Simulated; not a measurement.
# LuVO3, a composed functional: a self-consistent calculation at fixed positions

Program: an electronic-structure code (development build), plane waves with its own PAW datasets. The cell is a known structure type with other elements put in, at an estimated volume. It was generated, and needn't be a real material.

## Input

Lengths are in Å, energies in eV and positions fractional. Keys for the starting density, mixing and convergence are left out.

```yaml
crystal:
  lattice:
    - [3.865576, 0.0, 0.0]
    - [0.0, 3.865576, 0.0]
    - [0.0, 0.0, 3.865576]
  atoms:
    - { symbol: Lu, position: [0.5, 0.5, 0.5] }
    - { symbol: V, position: [0.0, 0.0, 0.0] }
    - { symbol: O, position: [0.5, 0.0, 0.0] }
    - { symbol: O, position: [0.0, 0.5, 0.0] }
    - { symbol: O, position: [0.0, 0.0, 0.5] }
kpoints:
  mp_grid: { grid: [3, 3, 3], shift: [0, 0, 0] }
magnetization:
  spin_polarized: false
scf:
  occupations: { method: cold, width: 0.2175 }
hamiltonian:
  pseudopotentials: { kind: paw }
  xc: { exchange: pbe, correlation: pbe, exx: { coeff: 0.126 } }
basis:
  ecutwfc: 420
```

## Result

The hybrid ran on the mesh above. Its free energy and density were then corrected to a 5×5×5 mesh, by adding the change that a PBE run showed between the two meshes.

- Free energy: -19349.7375 eV per cell, -3869.9475 eV per atom (its zero depends on the PAW datasets)
- Valence electrons: 56
- k-points at the start of the run: 4
- Spin: not polarised

Electrons near each atom are the smooth valence density's integral over a sphere (radii in Å: Lu 1.40, V 1.40, O 0.95). The spheres may overlap, only waves up to 11 Å⁻¹ are summed, and the values aren't ionic charges.

| Atom | Electrons |
|---|---|
| Lu 1 | 22.52 |
| V 2 | 13.51 |
| O 3 | 5.74 |
| O 4 | 5.74 |
| O 5 | 5.74 |

Long-wave Fourier components of the smooth valence density, as the integral over the cell of the density times exp(-iG·r), in electrons:

| h k l | d, Å | Re | Im |
|---|---|---|---|
| 0 0 1 | 3.866 | -4.56 | 0.00 |
| 0 1 0 | 3.866 | -4.56 | 0.00 |
| 1 0 0 | 3.866 | -4.56 | 0.00 |
| 0 1 1 | 2.733 | 19.7 | 0.00 |
| 0 1 -1 | 2.733 | 19.7 | 0.00 |
| 1 0 1 | 2.733 | 19.7 | 0.00 |
| 1 0 -1 | 2.733 | 19.7 | 0.00 |
| 1 1 0 | 2.733 | 19.7 | 0.00 |
| 1 -1 0 | 2.733 | 19.7 | 0.00 |
| 1 1 1 | 2.232 | -18.0 | 0.00 |
| 1 1 -1 | 2.232 | -18.0 | 0.00 |
| 1 -1 1 | 2.232 | -18.0 | 0.00 |
| 1 -1 -1 | 2.232 | -18.0 | 0.00 |
| 0 0 2 | 1.933 | 26.2 | 0.00 |

This state isn't known to be the ground state.
